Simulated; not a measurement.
# Cu5Zr, PBEsol: a self-consistent calculation at fixed positions

Program: an electronic-structure code (development build), plane waves with its own PAW datasets. The cell is a crystal's, with a point defect. It was generated, and needn't be a real material.

## Input

Lengths are in Å, energies in eV and positions fractional. Keys for the starting density, mixing and convergence are left out.

```yaml
crystal:
  lattice:
    - [0.003157, 3.405432, 3.424067]
    - [3.420918, 0.004255, 3.42297]
    - [3.425249, 3.408665, -7.6e-05]
  atoms:
    - { symbol: Cu, position: [0.231162, 0.244759, 0.26872] }
    - { symbol: Zr, position: [0.642976, 0.625935, 0.610223] }
    - { symbol: Cu, position: [0.145655, 0.607697, 0.634464] }
    - { symbol: Cu, position: [0.639337, 0.609726, 0.126242] }
    - { symbol: Cu, position: [0.617745, 0.116158, 0.628532] }
    - { symbol: Cu, position: [0.00467, 0.002964, 0.999882] }
kpoints:
  mp_grid: { grid: [5, 5, 5], shift: [0.0, 0.5, 0.5] }
magnetization:
  spin_polarized: false
scf:
  occupations: { method: fermi_dirac }
  lower_state_search: "off"
hamiltonian:
  pseudopotentials: { kind: paw }
  xc: pbesol
basis:
  ecutwfc: 420
```

## Result

- Free energy: -37069.7711 eV per cell, -6178.2952 eV per atom (its zero depends on the PAW datasets)
- Energy extrapolated to zero smearing: -37069.7011 eV per cell
- Valence electrons: 107
- k-points at the start of the run: 63
- Spin: not polarised

Electrons near each atom are the smooth valence density's integral over a sphere (radii in Å: Cu 1.40, Zr 1.40). The spheres may overlap, only waves up to 11 Å⁻¹ are summed, and the values aren't ionic charges.

| Atom | Electrons |
|---|---|
| Cu 1 | 18.46 |
| Zr 2 | 10.61 |
| Cu 3 | 19.07 |
| Cu 4 | 19.07 |
| Cu 5 | 19.08 |
| Cu 6 | 18.46 |

Long-wave Fourier components of the smooth valence density, as its integral over the cell times exp(-iG·r), in electrons:

| h k l | d, Å | Re | Im |
|---|---|---|---|
| 0 0 1 | 3.948 | -2.27 | 1.15 |
| 1 1 1 | 3.948 | -13.0 | -13.4 |
| 1 0 0 | 3.943 | 0.81 | 0.03 |
| 0 1 0 | 3.941 | -1.77 | -1.32 |
| 1 1 0 | 3.424 | -1.79 | 5.46 |
| 0 1 1 | 3.421 | -0.46 | 9.57 |
| 1 0 1 | 3.405 | 4.61 | 7.77 |
| 1 0 -1 | 2.421 | 17.0 | 4.61 |
| 1 2 1 | 2.420 | 34.5 | -0.03 |
| 1 1 2 | 2.416 | 34.3 | -2.93 |
| 2 1 1 | 2.415 | 34.4 | 4.72 |
| 0 1 -1 | 2.414 | 17.2 | 1.08 |
| 1 -1 0 | 2.411 | 17.5 | 1.31 |
| 0 1 2 | 2.064 | 23.6 | 22.6 |

This state isn't known to be the ground state.
